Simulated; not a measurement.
# Si2Tm2Tl2, PBE: a self-consistent calculation at fixed positions

Program: an electronic-structure code (development build), plane waves with its own PAW datasets. The cell is a known structure type with other elements put in, then strained and with its atoms displaced. It was generated, and needn't be a real material.

## Input

Lengths are in Å, energies in eV and positions fractional. Keys for the starting density, mixing and convergence are left out.

```yaml
crystal:
  lattice:
    - [4.686724, -0.071242, -0.026763]
    - [-2.40506, 4.041661, -0.036016]
    - [-0.04643, -0.098957, 7.687483]
  atoms:
    - { symbol: Si, position: [0.340218, 0.666918, 0.774456] }
    - { symbol: Si, position: [0.728545, 0.381569, 0.276118] }
    - { symbol: Tm, position: [0.96343, 0.007143, 0.987554] }
    - { symbol: Tm, position: [0.975884, 0.03402, 0.510624] }
    - { symbol: Tl, position: [0.307661, 0.710769, 0.238723] }
    - { symbol: Tl, position: [0.617061, 0.303284, 0.759562] }
kpoints:
  mp_grid: { grid: [5, 5, 3], shift: [0.5, 0.0, 0.0] }
magnetization:
  spin_polarized: false
scf:
  occupations: { method: fermi_dirac }
  lower_state_search: "off"
hamiltonian:
  pseudopotentials: { kind: paw }
  xc: pbe
basis:
  ecutwfc: 420
```

## Result

- Free energy: -49982.6835 eV per cell, -8330.4472 eV per atom (its zero depends on the PAW datasets)
- Energy extrapolated to zero smearing: -49982.3231 eV per cell
- Valence electrons: 80
- k-points at the start of the run: 38
- Spin: not polarised

Electrons near each atom are the smooth valence density's integral over a sphere (radii in Å: Si 1.40, Tm 1.40, Tl 1.40). The spheres may overlap, only waves up to 11 Å⁻¹ are summed, and the values aren't ionic charges.

| Atom | Electrons |
|---|---|
| Si 1 | 3.26 |
| Si 2 | 3.31 |
| Tm 3 | 20.87 |
| Tm 4 | 20.83 |
| Tl 5 | 11.50 |
| Tl 6 | 11.52 |

Long-wave Fourier components of the smooth valence density, as its integral over the cell times exp(-iG·r), in electrons:

| h k l | d, Å | Re | Im |
|---|---|---|---|
| 0 0 1 | 7.685 | 1.47 | 3.11 |
| 1 -1 0 | 4.099 | 21.6 | 8.53 |
| 0 1 0 | 4.004 | 28.2 | -4.04 |
| 1 0 0 | 3.990 | 24.4 | 4.87 |
| 0 0 2 | 3.843 | 14.7 | 1.39 |
| 1 -1 1 | 3.620 | 8.52 | 4.98 |
| 1 -1 -1 | 3.613 | -8.77 | -7.27 |
| 0 1 -1 | 3.588 | -13.3 | 1.22 |
| 1 0 -1 | 3.575 | 9.61 | 2.00 |
| 0 1 1 | 3.514 | 13.4 | 5.54 |
| 1 0 1 | 3.508 | -11.4 | -0.67 |
| 0 1 -2 | 2.808 | 33.0 | -4.20 |
| 1 -1 2 | 2.807 | 38.2 | 12.1 |
| 1 0 -2 | 2.800 | 38.5 | 7.30 |

This state isn't known to be the ground state.
